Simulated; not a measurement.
# Hg2Pd4, r2SCAN: a self-consistent calculation at fixed positions

Program: an electronic-structure code (development build), plane waves with its own PAW datasets. The cell is a known structure type with other elements put in, at an estimated volume. It was generated, and needn't be a real material.

## Input

Lengths are in Å, energies in eV and positions fractional. Keys for the starting density, mixing and convergence are left out.

```yaml
crystal:
  lattice:
    - [1.98929148, 2.92069636, 0.0]
    - [1.98929148, -2.92069636, 0.0]
    - [0.0, 0.0, -10.70793011]
  atoms:
    - { symbol: Hg, position: [0.333, 0.667, 0.0] }
    - { symbol: Hg, position: [0.667, 0.333, 0.5] }
    - { symbol: Pd, position: [0.061, 0.939, 0.866] }
    - { symbol: Pd, position: [0.939, 0.061, 0.366] }
    - { symbol: Pd, position: [0.395, 0.605, 0.634] }
    - { symbol: Pd, position: [0.605, 0.395, 0.134] }
kpoints:
  mp_grid: { grid: [6, 6, 2], shift: [0.0, 0.0, 0.5] }
magnetization:
  spin_polarized: false
scf:
  occupations: { method: fermi_dirac }
  lower_state_search: "off"
hamiltonian:
  pseudopotentials: { kind: paw }
  xc: r2scan
basis:
  ecutwfc: 500
```

## Result

- Free energy: -55588.8112 eV per cell, -9264.8019 eV per atom (its zero depends on the PAW datasets)
- Energy extrapolated to zero smearing: -55588.7391 eV per cell
- Valence electrons: 112
- k-points at the start of the run: 13
- Spin: not polarised

Electrons near each atom are the smooth valence density's integral over a sphere (radii in Å: Hg 1.40, Pd 1.40). The spheres may overlap, only waves up to 11 Å⁻¹ are summed, and the values aren't ionic charges.

| Atom | Electrons |
|---|---|
| Hg 1 | 19.46 |
| Hg 2 | 19.46 |
| Pd 3 | 17.55 |
| Pd 4 | 17.55 |
| Pd 5 | 17.55 |
| Pd 6 | 17.55 |

Long-wave Fourier components of the smooth valence density, as its integral over the cell times exp(-iG·r), in electrons:

| h k l | d, Å | Re | Im |
|---|---|---|---|
| 0 0 2 | 5.354 | 27.0 | 0.00 |
| 0 1 0 | 3.288 | -9.97 | 0.00 |
| 1 0 0 | 3.288 | -9.97 | 0.00 |
| 0 1 1 | 3.143 | -17.8 | 18.6 |
| 0 1 -1 | 3.143 | 17.8 | 18.6 |
| 1 0 1 | 3.143 | 17.8 | -18.6 |
| 1 0 -1 | 3.143 | -17.8 | -18.6 |
| 1 -1 0 | 2.921 | 9.89 | 0.00 |
| 1 -1 1 | 2.818 | -4.48 | -4.22 |
| 1 -1 -1 | 2.818 | 4.48 | -4.22 |
| 0 1 2 | 2.802 | -12.0 | 37.7 |
| 0 1 -2 | 2.802 | -12.0 | -37.7 |
| 1 0 2 | 2.802 | -12.0 | 37.7 |
| 1 0 -2 | 2.802 | -12.0 | -37.7 |

This state isn't known to be the ground state.
